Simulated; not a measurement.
# Ca2N, a composed functional: a self-consistent calculation at fixed positions

Program: an electronic-structure code (development build), plane waves with its own PAW datasets. The cell is a slab in vacuum. It was generated, and needn't be a real material.

## Input

Lengths are in Å, energies in eV and positions fractional. Keys for the starting density, mixing and convergence are left out.

```yaml
crystal:
  lattice:
    - [3.782524, 0.0, 0.0]
    - [1.948469, 3.237904, 0.0]
    - [0.0, 0.0, 18.595191]
  atoms:
    - { symbol: Ca, position: [0.165682, 0.131841, 0.100564] }
    - { symbol: Ca, position: [0.503856, 0.389639, 0.241799] }
    - { symbol: "N", position: [0.840276, 0.748812, 0.170888] }
kpoints:
  mp_grid: { grid: [6, 6, 1], shift: [0.0, 0.0, 0.0] }
magnetization:
  spin_polarized: false
scf:
  occupations: { method: fermi_dirac, width: 0.1019 }
  lower_state_search: "off"
hamiltonian:
  pseudopotentials: { kind: paw }
  xc:
    exchange: { pbe: { weight: 1.0, kappa: 1.19, mu: 0.1509 } }
    correlation: { pbe: { weight: 1.0, beta: 0.0775 } }
basis:
  ecutwfc: 420
```

## Result

- Free energy: -3977.4517 eV per cell, -1325.8172 eV per atom (its zero depends on the PAW datasets)
- Energy extrapolated to zero smearing: -3977.4147 eV per cell
- Valence electrons: 25
- k-points at the start of the run: 20
- Spin: not polarised

Electrons near each atom are the smooth valence density's integral over a sphere (radii in Å: Ca 1.40, N 1.02). The spheres may overlap, only waves up to 11 Å⁻¹ are summed, and the values aren't ionic charges.

| Atom | Electrons |
|---|---|
| Ca 1 | 8.48 |
| Ca 2 | 8.46 |
| N 3 | 4.64 |

Long-wave Fourier components of the smooth valence density, as the integral over the cell of the density times exp(-iG·r), in electrons:

| h k l | d, Å | Re | Im |
|---|---|---|---|
| 0 0 1 | 18.595 | 10.8 | -19.9 |
| 0 0 2 | 9.298 | -9.05 | -13.8 |
| 0 0 3 | 6.198 | -8.90 | 0.73 |
| 0 0 4 | 4.649 | -0.74 | 1.62 |
| 0 0 5 | 3.719 | -2.27 | -2.83 |
| 1 1 0 | 3.291 | -0.32 | 0.03 |
| 1 0 0 | 3.241 | -0.89 | -1.78 |
| 1 1 1 | 3.241 | -0.61 | -4.22 |
| 1 1 -1 | 3.241 | -4.79 | -2.64 |
| 0 1 0 | 3.238 | -0.58 | -4.37 |
| 1 0 1 | 3.193 | 2.96 | -0.24 |
| 1 0 -1 | 3.193 | 3.13 | -4.93 |
| 0 1 1 | 3.190 | -0.06 | 0.29 |
| 0 1 -1 | 3.190 | 5.99 | -4.10 |

This state isn't known to be the ground state.
